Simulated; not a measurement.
# Ga2Cl6, BLYP: a self-consistent calculation at fixed positions

Program: an electronic-structure code (development build), plane waves with its own PAW datasets. The system is an isolated atom, molecule or cluster in a periodic box.

## Input

Lengths are in Å, energies in eV and positions fractional. Keys for the starting density, mixing and convergence are left out.

```yaml
crystal:
  lattice:
    - [17.132298, 0.0, 0.0]
    - [0.0, 17.132298, 0.0]
    - [0.0, 0.0, 17.132298]
  atoms:
    - { symbol: Ga, position: [0.5, 0.5, 0.5] }
    - { symbol: Cl, position: [0.418368136, 0.578968334, 0.556862517] }
    - { symbol: Cl, position: [0.465867639, 0.422045299, 0.405794407] }
    - { symbol: Cl, position: [0.568182485, 0.428570561, 0.596931838] }
    - { symbol: Cl, position: [0.613036407, 0.570035694, 0.461502833] }
    - { symbol: Ga, position: [0.681218892, 0.498606255, 0.558434671] }
    - { symbol: Cl, position: [0.762850756, 0.419637921, 0.501572154] }
    - { symbol: Cl, position: [0.715351253, 0.576560956, 0.652640265] }
kpoints:
  mp_grid: { grid: [1, 1, 1], shift: [0.0, 0.0, 0.0] }
magnetization:
  spin_polarized: false
scf:
  occupations: { method: fermi_dirac }
  lower_state_search: "off"
hamiltonian:
  pseudopotentials: { kind: paw }
  xc: blyp
basis:
  ecutwfc: 420
```

## Result

- Free energy: -14102.4372 eV per cell, -1762.8047 eV per atom (its zero depends on the PAW datasets)
- Energy extrapolated to zero smearing: -14102.4372 eV per cell
- Valence electrons: 68
- k-points at the start of the run: 1
- Spin: not polarised

Electrons near each atom are the smooth valence density's integral over a sphere (radii in Å: Ga 1.40, Cl 1.28). The spheres may overlap, only waves up to 11 Å⁻¹ are summed, and the values aren't ionic charges.

| Atom | Electrons |
|---|---|
| Ga 1 | 12.18 |
| Cl 2 | 6.18 |
| Cl 3 | 6.18 |
| Cl 4 | 6.19 |
| Cl 5 | 6.19 |
| Ga 6 | 12.18 |
| Cl 7 | 6.18 |
| Cl 8 | 6.18 |

Long-wave Fourier components of the smooth valence density, as its integral over the cell times exp(-iG·r), in electrons:

| h k l | d, Å | Re | Im |
|---|---|---|---|
| 0 0 1 | 17.132 | -59.8 | 11.1 |
| 0 1 0 | 17.132 | -62.0 | -0.27 |
| 1 0 0 | 17.132 | -43.1 | 27.5 |
| 0 1 1 | 12.114 | 51.7 | -9.36 |
| 0 1 -1 | 12.114 | 57.8 | 11.0 |
| 1 0 1 | 12.114 | 28.8 | -27.0 |
| 1 0 -1 | 12.114 | 48.2 | -19.6 |
| 1 1 0 | 12.114 | 40.1 | -25.4 |
| 1 -1 0 | 12.114 | 39.0 | -25.2 |
| 1 1 1 | 9.891 | -27.0 | 25.1 |
| 1 1 -1 | 9.891 | -47.4 | 19.0 |
| 1 -1 1 | 9.891 | -26.2 | 24.7 |
| 1 -1 -1 | 9.891 | -41.5 | 17.1 |
| 0 0 2 | 8.566 | 40.5 | -15.6 |

This state isn't known to be the ground state.
